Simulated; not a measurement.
# Cd2V4O8, a composed functional: a self-consistent calculation at fixed positions

Program: an electronic-structure code (development build), plane waves with its own PAW datasets. The cell is strained, with displaced atoms. It was generated, and needn't be a real material.

## Input

Lengths are in Å, energies in eV and positions fractional. Keys for the starting density, mixing and convergence are left out.

```yaml
crystal:
  lattice:
    - [-0.147335, 4.336592, 4.341079]
    - [4.233266, -0.040451, 4.234195]
    - [4.173989, 4.170431, 0.018826]
  atoms:
    - { symbol: Cd, position: [0.000864, 0.99873, 0.984077] }
    - { symbol: Cd, position: [0.246333, 0.257337, 0.256382] }
    - { symbol: V, position: [0.632391, 0.608926, 0.636377] }
    - { symbol: V, position: [0.13791, 0.631337, 0.626306] }
    - { symbol: V, position: [0.629327, 0.624807, 0.11499] }
    - { symbol: V, position: [0.62847, 0.112592, 0.639155] }
    - { symbol: O, position: [0.393539, 0.389484, 0.395034] }
    - { symbol: O, position: [0.436224, 0.848071, 0.881809] }
    - { symbol: O, position: [0.38254, 0.386003, 0.831637] }
    - { symbol: O, position: [0.858862, 0.431219, 0.856515] }
    - { symbol: O, position: [0.832733, 0.389754, 0.396526] }
    - { symbol: O, position: [0.855875, 0.860755, 0.853496] }
    - { symbol: O, position: [0.395051, 0.812396, 0.404997] }
    - { symbol: O, position: [0.856771, 0.861681, 0.432118] }
kpoints:
  mp_grid: { grid: [4, 4, 4], shift: [0.5, 0.0, 0.5] }
magnetization:
  spin_polarized: false
scf:
  occupations: { method: fermi_dirac }
  lower_state_search: "off"
hamiltonian:
  pseudopotentials: { kind: paw }
  xc: { exchange: rpbe, correlation: pbe }
basis:
  ecutwfc: 420
```

## Result

- Free energy: -32749.7761 eV per cell, -2339.2697 eV per atom (its zero depends on the PAW datasets)
- Energy extrapolated to zero smearing: -32749.4883 eV per cell
- Valence electrons: 140
- k-points at the start of the run: 32
- Spin: not polarised

Electrons near each atom are the smooth valence density's integral over a sphere (radii in Å: Cd 1.40, V 1.40, O 0.95). The spheres may overlap, only waves up to 11 Å⁻¹ are summed, and the values aren't ionic charges.

| Atom | Electrons |
|---|---|
| Cd 1 | 18.96 |
| Cd 2 | 19.05 |
| V 3 | 12.95 |
| V 4 | 13.01 |
| V 5 | 13.22 |
| V 6 | 13.06 |
| O 7 | 5.77 |
| O 8 | 5.80 |
| O 9 | 5.79 |
| O 10 | 5.79 |
| O 11 | 5.75 |
| O 12 | 5.84 |
| O 13 | 5.77 |
| O 14 | 5.74 |

Long-wave Fourier components of the smooth valence density, as its integral over the cell times exp(-iG·r), in electrons:

| h k l | d, Å | Re | Im |
|---|---|---|---|
| 1 0 0 | 5.100 | -2.47 | 3.26 |
| 0 1 0 | 4.933 | -4.04 | 3.42 |
| 1 1 1 | 4.871 | -3.78 | -1.20 |
| 0 0 1 | 4.842 | -1.95 | 6.60 |
| 1 1 0 | 4.276 | 0.37 | 0.49 |
| 0 1 1 | 4.273 | -0.81 | 3.25 |
| 1 0 1 | 4.269 | -3.01 | 1.94 |
| 1 -1 0 | 3.095 | 29.4 | 1.82 |
| 2 1 1 | 3.065 | 29.4 | 3.93 |
| 1 0 -1 | 3.053 | 28.5 | 0.86 |
| 1 2 1 | 2.994 | 28.4 | -2.71 |
| 0 1 -1 | 2.979 | 28.5 | -0.77 |
| 1 1 2 | 2.950 | 27.9 | -2.99 |
| 2 0 1 | 2.635 | 23.9 | 18.8 |

This state isn't known to be the ground state.
